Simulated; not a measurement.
# Zr2Mo4, r2SCAN: a self-consistent calculation at fixed positions

Program: an electronic-structure code (development build), plane waves with its own PAW datasets. The cell is strained, with displaced atoms. It was generated, and needn't be a real material.

## Input

Lengths are in Å, energies in eV and positions fractional. Keys for the starting density, mixing and convergence are left out.

```yaml
crystal:
  lattice:
    - [0.009506, 3.897765, 3.804887]
    - [3.797029, 0.01826, 3.796133]
    - [3.771333, 3.863315, 0.043956]
  atoms:
    - { symbol: Zr, position: [0.00172, 0.986772, 0.007942] }
    - { symbol: Zr, position: [0.243964, 0.247284, 0.26063] }
    - { symbol: Mo, position: [0.631082, 0.624134, 0.616182] }
    - { symbol: Mo, position: [0.135421, 0.621761, 0.613552] }
    - { symbol: Mo, position: [0.613643, 0.632106, 0.127472] }
    - { symbol: Mo, position: [0.614153, 0.126199, 0.641971] }
kpoints:
  mp_grid: { grid: [4, 4, 4], shift: [0.0, 0.5, 0.5] }
magnetization:
  spin_polarized: false
scf:
  occupations: { method: cold, width: 0.0767 }
  lower_state_search: "off"
hamiltonian:
  pseudopotentials: { kind: paw }
  xc: r2scan
basis:
  ecutwfc: 500
```

## Result

- Free energy: -28261.0396 eV per cell, -4710.1733 eV per atom (its zero depends on the PAW datasets)
- Energy extrapolated to zero smearing: -28261.0403 eV per cell
- Valence electrons: 80
- k-points at the start of the run: 32
- Spin: not polarised

Electrons near each atom are the smooth valence density's integral over a sphere (radii in Å: Zr 1.40, Mo 1.40). The spheres may overlap, only waves up to 11 Å⁻¹ are summed, and the values aren't ionic charges.

| Atom | Electrons |
|---|---|
| Zr 1 | 9.94 |
| Zr 2 | 9.95 |
| Mo 3 | 12.82 |
| Mo 4 | 12.84 |
| Mo 5 | 12.86 |
| Mo 6 | 12.83 |

Long-wave Fourier components of the smooth valence density, as the integral over the cell of the density times exp(-iG·r), in electrons:

| h k l | d, Å | Re | Im |
|---|---|---|---|
| 1 1 1 | 4.426 | -6.53 | -5.98 |
| 1 0 0 | 4.410 | -7.29 | 5.05 |
| 0 1 0 | 4.398 | -6.18 | 7.16 |
| 0 0 1 | 4.358 | -7.13 | 5.62 |
| 1 0 1 | 3.871 | -0.82 | -0.24 |
| 0 1 1 | 3.779 | 3.13 | 0.60 |
| 1 1 0 | 3.778 | -0.21 | 0.11 |
| 2 1 1 | 2.723 | 10.3 | 1.31 |
| 1 -1 0 | 2.710 | 10.2 | 0.21 |
| 1 1 2 | 2.698 | 10.1 | -1.40 |
| 0 1 -1 | 2.685 | 10.1 | -0.06 |
| 1 2 1 | 2.684 | 10.1 | 0.82 |
| 1 0 -1 | 2.659 | 9.91 | 1.60 |
| 2 0 1 | 2.334 | 12.7 | 11.0 |

This state isn't known to be the ground state.
